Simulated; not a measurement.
# Si2Au2Tm, PBEsol: a self-consistent calculation at fixed positions

Program: an electronic-structure code (development build), plane waves with its own PAW datasets. The cell is a known structure type with other elements put in, then strained and with its atoms displaced. It was generated, and needn't be a real material.

## Input

Lengths are in Å, energies in eV and positions fractional. Keys for the starting density, mixing and convergence are left out.

```yaml
crystal:
  lattice:
    - [0.021152, 4.271246, 0.020731]
    - [4.26285, 0.021152, 0.012021]
    - [2.127521, 2.121228, -5.148327]
  atoms:
    - { symbol: Si, position: [0.424339, 0.337851, 0.220641] }
    - { symbol: Si, position: [0.581605, 0.594193, 0.76662] }
    - { symbol: Au, position: [0.678528, 0.233617, 0.479585] }
    - { symbol: Au, position: [0.276517, 0.73159, 0.488597] }
    - { symbol: Tm, position: [0.009346, 0.016543, 0.051804] }
kpoints:
  mp_grid: { grid: [5, 5, 4], shift: [0.0, 0.0, 0.0] }
magnetization:
  spin_polarized: false
scf:
  occupations: { method: fermi_dirac, width: 0.0252 }
  lower_state_search: "off"
hamiltonian:
  pseudopotentials: { kind: paw }
  xc: pbesol
basis:
  ecutwfc: 420
```

## Result

- Free energy: -40053.6171 eV per cell, -8010.7234 eV per atom (its zero depends on the PAW datasets)
- Energy extrapolated to zero smearing: -40053.5930 eV per cell
- Valence electrons: 69
- k-points at the start of the run: 51
- Spin: not polarised

Electrons near each atom are the smooth valence density's integral over a sphere (radii in Å: Si 1.40, Au 1.40, Tm 1.40). The spheres may overlap, only waves up to 11 Å⁻¹ are summed, and the values aren't ionic charges.

| Atom | Electrons |
|---|---|
| Si 1 | 4.07 |
| Si 2 | 3.54 |
| Au 3 | 18.23 |
| Au 4 | 18.14 |
| Tm 5 | 20.92 |

Long-wave Fourier components of the smooth valence density, as its integral over the cell times exp(-iG·r), in electrons:

| h k l | d, Å | Re | Im |
|---|---|---|---|
| 0 0 1 | 5.165 | -12.2 | -9.51 |
| 1 0 0 | 3.960 | 6.10 | -2.24 |
| 0 1 0 | 3.948 | 15.1 | -2.49 |
| 1 0 1 | 3.933 | 23.5 | -4.58 |
| 0 1 1 | 3.933 | 12.7 | -8.48 |
| 1 1 1 | 3.032 | -4.88 | -14.6 |
| 1 -1 0 | 3.002 | -4.54 | -0.50 |
| 1 0 -1 | 2.693 | 20.5 | 4.11 |
| 0 1 -1 | 2.686 | 16.0 | 3.40 |
| 0 1 2 | 2.671 | 12.2 | -9.58 |
| 1 0 2 | 2.668 | 5.01 | -12.1 |
| 1 1 0 | 2.627 | 33.6 | 2.58 |
| 1 1 2 | 2.603 | 26.9 | -2.22 |
| 1 -1 -1 | 2.599 | 33.3 | 3.75 |

This state isn't known to be the ground state.
